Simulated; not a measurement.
# As2Mn2Tm, r2SCAN: a self-consistent calculation at fixed positions

Program: an electronic-structure code (development build), plane waves with its own PAW datasets. The cell is a known structure type with other elements put in, at an estimated volume. It was generated, and needn't be a real material.

## Input

Lengths are in Å, energies in eV and positions fractional. Keys for the starting density, mixing and convergence are left out.

```yaml
crystal:
  lattice:
    - [2.094036, 3.626973, 0.0]
    - [-2.094036, 3.626973, 0.0]
    - [0.0, 0.0, 6.901498]
  atoms:
    - { symbol: As, position: [0.3333, 0.3334, 0.26] }
    - { symbol: As, position: [0.6667, 0.6666, 0.74] }
    - { symbol: Mn, position: [0.3333, 0.3334, 0.62] }
    - { symbol: Mn, position: [0.6667, 0.6666, 0.38] }
    - { symbol: Tm, position: [0.0, 0.0, 0.0] }
kpoints:
  mp_grid: { grid: [5, 5, 3], shift: [0.0, 0.0, 0.5] }
magnetization:
  spin_polarized: false
scf:
  occupations: { method: fermi_dirac }
  lower_state_search: standard
hamiltonian:
  pseudopotentials: { kind: paw }
  xc: r2scan
basis:
  ecutwfc: 500
```

## Result

- Free energy: -30459.4420 eV per cell, -6091.8884 eV per atom (its zero depends on the PAW datasets)
- Energy extrapolated to zero smearing: -30459.1795 eV per cell
- Valence electrons: 83
- k-points at the start of the run: 24
- Spin: not polarised

Electrons near each atom are the smooth valence density's integral over a sphere (radii in Å: As 1.40, Mn 1.40, Tm 1.40). The spheres may overlap, only waves up to 11 Å⁻¹ are summed, and the values aren't ionic charges.

| Atom | Electrons |
|---|---|
| As 1 | 14.25 |
| As 2 | 14.25 |
| Mn 3 | 14.34 |
| Mn 4 | 14.34 |
| Tm 5 | 20.77 |

Long-wave Fourier components of the smooth valence density, as its integral over the cell times exp(-iG·r), in electrons:

| h k l | d, Å | Re | Im |
|---|---|---|---|
| 0 0 1 | 6.902 | -0.97 | 0.00 |
| 0 1 0 | 3.627 | -5.45 | 0.00 |
| 1 1 0 | 3.627 | -5.43 | 0.00 |
| 1 0 0 | 3.627 | -5.43 | 0.00 |
| 0 0 2 | 3.451 | -3.43 | 0.00 |
| 0 1 1 | 3.211 | 19.5 | 0.00 |
| 0 1 -1 | 3.211 | 30.2 | 0.00 |
| 1 0 1 | 3.211 | 19.5 | 0.00 |
| 1 0 -1 | 3.211 | 30.2 | 0.00 |
| 1 1 1 | 3.211 | 30.2 | 0.00 |
| 1 1 -1 | 3.211 | 19.5 | 0.00 |
| 0 1 2 | 2.500 | 8.39 | 0.00 |
| 0 1 -2 | 2.500 | 36.1 | 0.00 |
| 1 0 2 | 2.500 | 8.38 | 0.00 |

This state isn't known to be the ground state.
